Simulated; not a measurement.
# Ir3ScB, PBE: a self-consistent calculation at fixed positions

Program: an electronic-structure code (development build), plane waves with its own PAW datasets. The cell is strained, with displaced atoms. It was generated, and needn't be a real material.

## Input

Lengths are in Å, energies in eV and positions fractional. Keys for the starting density, mixing and convergence are left out.

```yaml
crystal:
  lattice:
    - [4.036002, 0.070936, 0.02796]
    - [0.070936, 3.89189, -0.006761]
    - [0.02796, -0.006761, 3.966705]
  atoms:
    - { symbol: Ir, position: [0.021305, 0.554754, 0.526691] }
    - { symbol: Ir, position: [0.489695, 0.980764, 0.47824] }
    - { symbol: Ir, position: [0.484493, 0.482956, 0.030508] }
    - { symbol: Sc, position: [0.021509, 0.026893, 0.990986] }
    - { symbol: B, position: [0.451121, 0.478492, 0.466379] }
kpoints:
  mp_grid: { grid: [5, 5, 5], shift: [0.0, 0.5, 0.5] }
magnetization:
  spin_polarized: false
scf:
  occupations: { method: fermi_dirac }
  lower_state_search: "off"
hamiltonian:
  pseudopotentials: { kind: paw }
  xc: pbe
basis:
  ecutwfc: 420
```

## Result

- Free energy: -38097.0509 eV per cell, -7619.4102 eV per atom (its zero depends on the PAW datasets)
- Energy extrapolated to zero smearing: -38097.0170 eV per cell
- Valence electrons: 65
- k-points at the start of the run: 63
- Spin: not polarised

Electrons near each atom are the smooth valence density's integral over a sphere (radii in Å: Ir 1.40, Sc 1.40, B 1.15). The spheres may overlap, only waves up to 11 Å⁻¹ are summed, and the values aren't ionic charges.

| Atom | Electrons |
|---|---|
| Ir 1 | 16.69 |
| Ir 2 | 16.72 |
| Ir 3 | 16.74 |
| Sc 4 | 10.05 |
| B 5 | 5.22 |

Long-wave Fourier components of the smooth valence density, as its integral over the cell times exp(-iG·r), in electrons:

| h k l | d, Å | Re | Im |
|---|---|---|---|
| 1 0 0 | 4.034 | -6.57 | -5.42 |
| 0 0 1 | 3.966 | -6.38 | -1.98 |
| 0 1 0 | 3.890 | -5.78 | 2.74 |
| 1 1 0 | 2.852 | -1.48 | 3.36 |
| 1 0 1 | 2.848 | -2.02 | 5.91 |
| 1 0 -1 | 2.808 | -1.80 | -4.70 |
| 0 1 -1 | 2.783 | -1.90 | -5.68 |
| 0 1 1 | 2.772 | -2.98 | -6.22 |
| 1 -1 0 | 2.751 | -1.81 | -1.04 |
| 1 1 1 | 2.323 | 24.0 | -3.85 |
| 1 1 -1 | 2.308 | 24.4 | -0.99 |
| 1 -1 1 | 2.274 | 24.9 | -0.57 |
| 1 -1 -1 | 2.248 | 23.9 | 2.41 |
| 2 0 0 | 2.017 | 21.4 | -0.40 |

This state isn't known to be the ground state.
